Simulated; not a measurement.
# W2O6Na2, PBE: a self-consistent calculation at fixed positions

Program: an electronic-structure code (development build), plane waves with its own PAW datasets. The cell is a known structure type with other elements put in, at an estimated volume. It was generated, and needn't be a real material.

## Input

Lengths are in Å, energies in eV and positions fractional. Keys for the starting density, mixing and convergence are left out.

```yaml
crystal:
  lattice:
    - [0.0, 3.98151296, 3.98151296]
    - [3.98151296, 0.0, 3.98151296]
    - [3.98151296, 3.98151296, 0.0]
  atoms:
    - { symbol: W, position: [0.0, 0.0, 0.0], spin: 1.0 }
    - { symbol: W, position: [0.5, 0.5, 0.5], spin: -1.0 }
    - { symbol: O, position: [0.75, 0.25, 0.25] }
    - { symbol: O, position: [0.25, 0.75, 0.75] }
    - { symbol: O, position: [0.25, 0.75, 0.25] }
    - { symbol: O, position: [0.75, 0.25, 0.75] }
    - { symbol: O, position: [0.25, 0.25, 0.75] }
    - { symbol: O, position: [0.75, 0.75, 0.25] }
    - { symbol: Na, position: [0.25, 0.25, 0.25] }
    - { symbol: Na, position: [0.75, 0.75, 0.75] }
kpoints:
  mp_grid: { grid: [4, 4, 4], shift: [0.0, 0.0, 0.0] }
magnetization:
  spin_polarized: true
scf:
  occupations: { method: gaussian, width: 0.0665 }
hamiltonian:
  pseudopotentials: { kind: paw }
  xc: pbe
basis:
  ecutwfc: 420
```

## Result

- Free energy: -27153.2024 eV per cell, -2715.3202 eV per atom (its zero depends on the PAW datasets)
- Energy extrapolated to zero smearing: -27153.1984 eV per cell
- Valence electrons: 82
- k-points at the start of the run: 8
- Spin: collinear, with every site's spin moment under 0.01 μB

Electrons near each atom are the smooth valence density's integral over a sphere (radii in Å: W 1.40, O 0.95, Na 1.40). The spheres may overlap, only waves up to 11 Å⁻¹ are summed, and the values aren't ionic charges.

| Atom | Electrons |
|---|---|
| W 1 | 12.96 |
| W 2 | 12.96 |
| O 3 | 5.73 |
| O 4 | 5.73 |
| O 5 | 5.73 |
| O 6 | 5.73 |
| O 7 | 5.73 |
| O 8 | 5.73 |
| Na 9 | 8.18 |
| Na 10 | 8.18 |

Long-wave Fourier components of the smooth valence density, as its integral over the cell times exp(-iG·r), in electrons:

| h k l | d, Å | Re | Im |
|---|---|---|---|
| 0 1 1 | 3.982 | 14.0 | 0.00 |
| 1 0 1 | 3.982 | 14.0 | 0.00 |
| 1 1 0 | 3.982 | 14.0 | 0.00 |
| 0 1 -1 | 2.815 | 17.6 | 0.00 |
| 1 0 -1 | 2.815 | 17.6 | 0.00 |
| 1 1 2 | 2.815 | 17.6 | 0.00 |
| 1 2 1 | 2.815 | 17.6 | 0.00 |
| 1 -1 0 | 2.815 | 17.6 | 0.00 |
| 2 1 1 | 2.815 | 17.6 | 0.00 |
| 0 0 2 | 2.299 | -23.1 | 0.00 |
| 0 2 0 | 2.299 | -23.1 | 0.00 |
| 2 0 0 | 2.299 | -23.1 | 0.00 |
| 2 2 2 | 2.299 | -23.1 | 0.00 |
| 0 2 2 | 1.991 | 36.4 | 0.00 |

This state isn't known to be the ground state.
